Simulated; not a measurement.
# NaVSe2, r2SCAN +U: a self-consistent calculation at fixed positions

Program: an electronic-structure code (development build), plane waves with its own PAW datasets. The cell is a known structure type with other elements put in, then strained and with its atoms displaced. It was generated, and needn't be a real material.

## Input

Lengths are in Å, energies in eV and positions fractional. Keys for the starting density, mixing and convergence are left out.

```yaml
crystal:
  lattice:
    - [1.873477, 3.300634, 0.042116]
    - [-1.92245, 3.328909, 0.022847]
    - [0.05115, -2.14206, 6.840036]
  atoms:
    - { symbol: Na, position: [0.53469, 0.456876, 0.529812] }
    - { symbol: V, position: [0.882547, 0.051439, 0.044298] }
    - { symbol: Se, position: [0.236962, 0.289137, 0.77677] }
    - { symbol: Se, position: [0.695079, 0.791866, 0.190898] }
kpoints:
  mp_grid: { grid: [6, 6, 3], shift: [0.0, 0.5, 0.0] }
magnetization:
  spin_polarized: false
scf:
  occupations: { method: fermi_dirac, width: 0.0469 }
  lower_state_search: "off"
hamiltonian:
  pseudopotentials: { kind: paw }
  xc: r2scan
  hubbard:
    projectors: all-electron-ortho-atomic
    sites: [{ species: V, l: d, u_eff: 5.37 }]
basis:
  ecutwfc: 500
```

## Result

- Free energy: -15359.3799 eV per cell, -3839.8450 eV per atom (its zero depends on the PAW datasets)
- Energy extrapolated to zero smearing: -15359.3799 eV per cell
- Valence electrons: 54
- k-points at the start of the run: 54
- Spin: not polarised

Electrons near each atom are the smooth valence density's integral over a sphere (radii in Å: Na 1.40, V 1.40, Se 1.40). The spheres may overlap, only waves up to 11 Å⁻¹ are summed, and the values aren't ionic charges.

| Atom | Electrons |
|---|---|
| Na 1 | 8.33 |
| V 2 | 12.22 |
| Se 3 | 15.13 |
| Se 4 | 15.56 |

Eigenvalues of the Hubbard occupation matrices (for one spin):

- V 2 3d: 0.06 0.13 0.24 0.38 0.96

Long-wave Fourier components of the smooth valence density, as the integral over the cell of the density times exp(-iG·r), in electrons:

| h k l | d, Å | Re | Im |
|---|---|---|---|
| 0 0 1 | 6.860 | 10.9 | -0.74 |
| 0 0 2 | 3.430 | -5.95 | -11.4 |
| 0 1 0 | 3.273 | 1.84 | -4.67 |
| 1 1 -1 | 3.262 | -3.33 | 4.38 |
| 1 0 0 | 3.241 | -3.22 | 6.77 |
| 1 1 0 | 3.173 | -7.82 | 4.81 |
| 0 1 -1 | 3.155 | -5.85 | 10.3 |
| 1 0 -1 | 3.102 | -10.9 | 4.57 |
| 0 1 1 | 2.788 | 32.6 | -6.93 |
| 1 0 1 | 2.785 | 31.3 | 6.96 |
| 1 1 -2 | 2.761 | 28.4 | 4.45 |
| 1 1 1 | 2.607 | -6.29 | 1.50 |
| 0 1 -2 | 2.581 | -7.14 | 2.45 |
| 1 0 -2 | 2.539 | -11.9 | 5.94 |

A later search on this cell and these settings reached a state 60 meV per atom lower, so the state above isn't the ground state.
